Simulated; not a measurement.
# OAsCH5, a composed functional: a self-consistent calculation at fixed positions

Program: an electronic-structure code (development build), plane waves with its own PAW datasets. The system is an isolated atom, molecule or cluster in a periodic box.

## Input

Lengths are in Å, energies in eV and positions fractional. Keys for the starting density, mixing and convergence are left out.

```yaml
crystal:
  lattice:
    - [14.120454, 0.0, 0.0]
    - [0.0, 14.597611, 0.0]
    - [0.0, 0.0, 13.851374]
  atoms:
    - { symbol: O, position: [0.468491927, 0.388850866, 0.431415983] }
    - { symbol: As, position: [0.42525755, 0.499171894, 0.499202498] }
    - { symbol: C, position: [0.549113465, 0.539769833, 0.52708838] }
    - { symbol: H, position: [0.525352573, 0.401824773, 0.409800052] }
    - { symbol: H, position: [0.401990863, 0.453677237, 0.590199948] }
    - { symbol: H, position: [0.54967691, 0.611149134, 0.537860027] }
    - { symbol: H, position: [0.598009137, 0.525991764, 0.463401946] }
    - { symbol: H, position: [0.577573007, 0.509603336, 0.58433948] }
kpoints:
  mp_grid: { grid: [1, 1, 1], shift: [0.0, 0.0, 0.0] }
magnetization:
  spin_polarized: false
scf:
  occupations: { method: fermi_dirac }
  lower_state_search: "off"
hamiltonian:
  pseudopotentials: { kind: paw }
  xc:
    exchange: { pbe: { weight: 1.0, kappa: 0.591, mu: 0.1328 } }
    correlation: { pbe: { weight: 1.0, beta: 0.0482 } }
basis:
  ecutwfc: 420
```

## Result

- Free energy: -5700.0354 eV per cell, -712.5044 eV per atom (its zero depends on the PAW datasets)
- Energy extrapolated to zero smearing: -5700.0354 eV per cell
- Valence electrons: 30
- k-points at the start of the run: 1
- Spin: not polarised

Electrons near each atom are the smooth valence density's integral over a sphere (radii in Å: O 0.95, As 1.40, C 1.06, H 0.66). The spheres may overlap, only waves up to 11 Å⁻¹ are summed, and the values aren't ionic charges.

| Atom | Electrons |
|---|---|
| O 1 | 5.86 |
| As 2 | 14.55 |
| C 3 | 4.63 |
| H 4 | 1.32 |
| H 5 | 0.74 |
| H 6 | 0.91 |
| H 7 | 0.80 |
| H 8 | 1.00 |

Long-wave Fourier components of the smooth valence density, as its integral over the cell times exp(-iG·r), in electrons:

| h k l | d, Å | Re | Im |
|---|---|---|---|
| 0 1 0 | 14.598 | -27.4 | -3.05 |
| 1 0 0 | 14.120 | -27.0 | -5.84 |
| 0 0 1 | 13.851 | -28.3 | -1.48 |
| 1 1 0 | 10.149 | 23.0 | 8.53 |
| 1 -1 0 | 10.149 | 26.0 | 2.54 |
| 0 1 1 | 10.048 | 23.9 | 3.42 |
| 0 1 -1 | 10.048 | 27.9 | 1.71 |
| 1 0 1 | 9.888 | 24.8 | 7.14 |
| 1 0 -1 | 9.888 | 26.0 | 4.08 |
| 1 1 1 | 8.187 | -19.4 | -8.69 |
| 1 1 -1 | 8.187 | -24.3 | -7.08 |
| 1 -1 1 | 8.187 | -26.0 | -3.87 |
| 1 -1 -1 | 8.187 | -23.0 | -1.77 |
| 0 2 0 | 7.299 | 20.9 | 4.14 |

This state isn't known to be the ground state.
